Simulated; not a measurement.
# ZnBa, a composed functional: a self-consistent calculation at fixed positions

Program: an electronic-structure code (development build), plane waves with its own PAW datasets. The cell is a known structure type with other elements put in, at an estimated volume, with no exact symmetry. It was generated, and needn't be a real material.

## Input

Lengths are in Å, energies in eV and positions fractional. Keys for the starting density, mixing and convergence are left out.

```yaml
crystal:
  lattice:
    - [0.0680586, 3.01466934, 3.02263699]
    - [3.07817032, 0.04367616, 3.04701944]
    - [3.04374343, 3.0046249, 0.07810305]
  atoms:
    - { symbol: Zn, position: [0.44991, 0.50187, 0.456274] }
    - { symbol: Ba, position: [0.047785, 0.93358, 0.9855] }
kpoints:
  mp_grid: { grid: [5, 5, 5], shift: [0.5, 0.5, 0.5] }
magnetization:
  spin_polarized: false
scf:
  occupations: { method: fermi_dirac, width: 0.0345 }
  lower_state_search: "off"
hamiltonian:
  pseudopotentials: { kind: paw }
  xc: { exchange: r2scan, correlation: pbesol }
basis:
  ecutwfc: 500
```

## Result

- Free energy: -9303.5826 eV per cell, -4651.7913 eV per atom (its zero depends on the PAW datasets)
- Energy extrapolated to zero smearing: -9303.5779 eV per cell
- Valence electrons: 22
- k-points at the start of the run: 63
- Spin: not polarised

Electrons near each atom are the smooth valence density's integral over a sphere (radii in Å: Zn 1.40, Ba 1.40). The spheres may overlap, only waves up to 11 Å⁻¹ are summed, and the values aren't ionic charges.

| Atom | Electrons |
|---|---|
| Zn 1 | 11.41 |
| Ba 2 | 7.55 |

Long-wave Fourier components of the smooth valence density, as its integral over the cell times exp(-iG·r), in electrons:

| h k l | d, Å | Re | Im |
|---|---|---|---|
| 1 1 1 | 3.541 | -3.34 | -4.12 |
| 0 1 0 | 3.473 | -5.17 | 1.87 |
| 1 0 0 | 3.436 | -4.54 | -4.09 |
| 0 0 1 | 3.420 | -4.52 | -2.08 |
| 0 1 1 | 3.026 | 11.2 | 3.86 |
| 1 1 0 | 2.994 | 11.4 | 2.92 |
| 1 0 1 | 2.987 | 10.3 | 4.07 |
| 1 2 1 | 2.165 | 6.83 | 4.44 |
| 1 1 2 | 2.137 | 5.69 | 5.44 |
| 2 1 1 | 2.134 | 5.51 | 5.08 |
| 1 -1 0 | 2.114 | 7.24 | 1.30 |
| 0 1 -1 | 2.096 | 7.50 | -1.47 |
| 1 0 -1 | 2.093 | 7.72 | -0.20 |
| 1 2 2 | 1.846 | -3.55 | -4.06 |

This state isn't known to be the ground state.
